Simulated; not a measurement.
# Cu2Al2O4, r2SCAN +U: a self-consistent calculation at fixed positions

Program: an electronic-structure code (development build), plane waves with its own PAW datasets. The cell matches entry 9008313 of the Crystallography Open Database, at 0.966 times its volume per atom.

## Input

Lengths are in Å, energies in eV and positions fractional. Keys for the starting density, mixing and convergence are left out.

```yaml
crystal:
  lattice:
    - [2.82513609, 0.0, 0.0]
    - [-1.41256804, 2.44663902, 0.0]
    - [0.0, 0.0, 11.16314269]
  atoms:
    - { symbol: Cu, position: [0.33333, 0.66667, 0.25] }
    - { symbol: Cu, position: [0.66666, 0.33333, 0.75] }
    - { symbol: Al, position: [0.0, 0.0, 0.0] }
    - { symbol: Al, position: [0.0, 0.0, 0.5] }
    - { symbol: O, position: [0.33333, 0.66667, 0.0859] }
    - { symbol: O, position: [0.66666, 0.33333, 0.5859] }
    - { symbol: O, position: [0.33333, 0.66667, 0.4141] }
    - { symbol: O, position: [0.66667, 0.33334, 0.9141] }
kpoints:
  mp_grid: { grid: [7, 7, 2], shift: [0.0, 0.0, 0.5] }
magnetization:
  spin_polarized: true
scf:
  occupations: { method: fermi_dirac }
hamiltonian:
  pseudopotentials: { kind: paw }
  xc: r2scan
  hubbard:
    projectors: all-electron-ortho-atomic
    sites: [{ species: Cu, l: d, u_eff: 2.37 }]
basis:
  ecutwfc: 500
```

## Result

- Free energy: -16624.8539 eV per cell, -2078.1067 eV per atom (its zero depends on the PAW datasets)
- Energy extrapolated to zero smearing: -16624.8539 eV per cell
- Valence electrons: 68
- k-points at the start of the run: 8
- Spin: collinear, with every site's spin moment under 0.01 μB

Electrons near each atom are the smooth valence density's integral over a sphere (radii in Å: Cu 1.40, Al 1.40, O 0.95). The spheres may overlap, only waves up to 11 Å⁻¹ are summed, and the values aren't ionic charges.

| Atom | Electrons |
|---|---|
| Cu 1 | 19.07 |
| Cu 2 | 19.07 |
| Al 3 | 4.14 |
| Al 4 | 4.14 |
| O 5 | 5.92 |
| O 6 | 5.92 |
| O 7 | 5.92 |
| O 8 | 5.92 |

Long-wave Fourier components of the smooth valence density, as its integral over the cell times exp(-iG·r), in electrons:

| h k l | d, Å | Re | Im |
|---|---|---|---|
| 0 0 2 | 5.582 | -20.7 | 0.00 |
| 0 0 4 | 2.791 | 19.4 | 0.00 |
| 0 1 0 | 2.447 | -20.7 | 0.00 |
| 1 0 0 | 2.447 | -20.7 | 0.00 |
| 1 -1 0 | 2.447 | -20.7 | 0.00 |
| 0 1 1 | 2.390 | 29.1 | 0.00 |
| 0 1 -1 | 2.390 | -29.1 | 0.00 |
| 1 0 1 | 2.390 | -29.1 | 0.00 |
| 1 0 -1 | 2.390 | 29.1 | 0.00 |
| 1 -1 1 | 2.390 | 29.1 | 0.00 |
| 1 -1 -1 | 2.390 | -29.1 | 0.00 |
| 0 1 2 | 2.241 | 9.06 | 0.00 |
| 0 1 -2 | 2.241 | 9.06 | 0.00 |
| 1 0 2 | 2.241 | 9.06 | 0.00 |

This state isn't known to be the ground state.
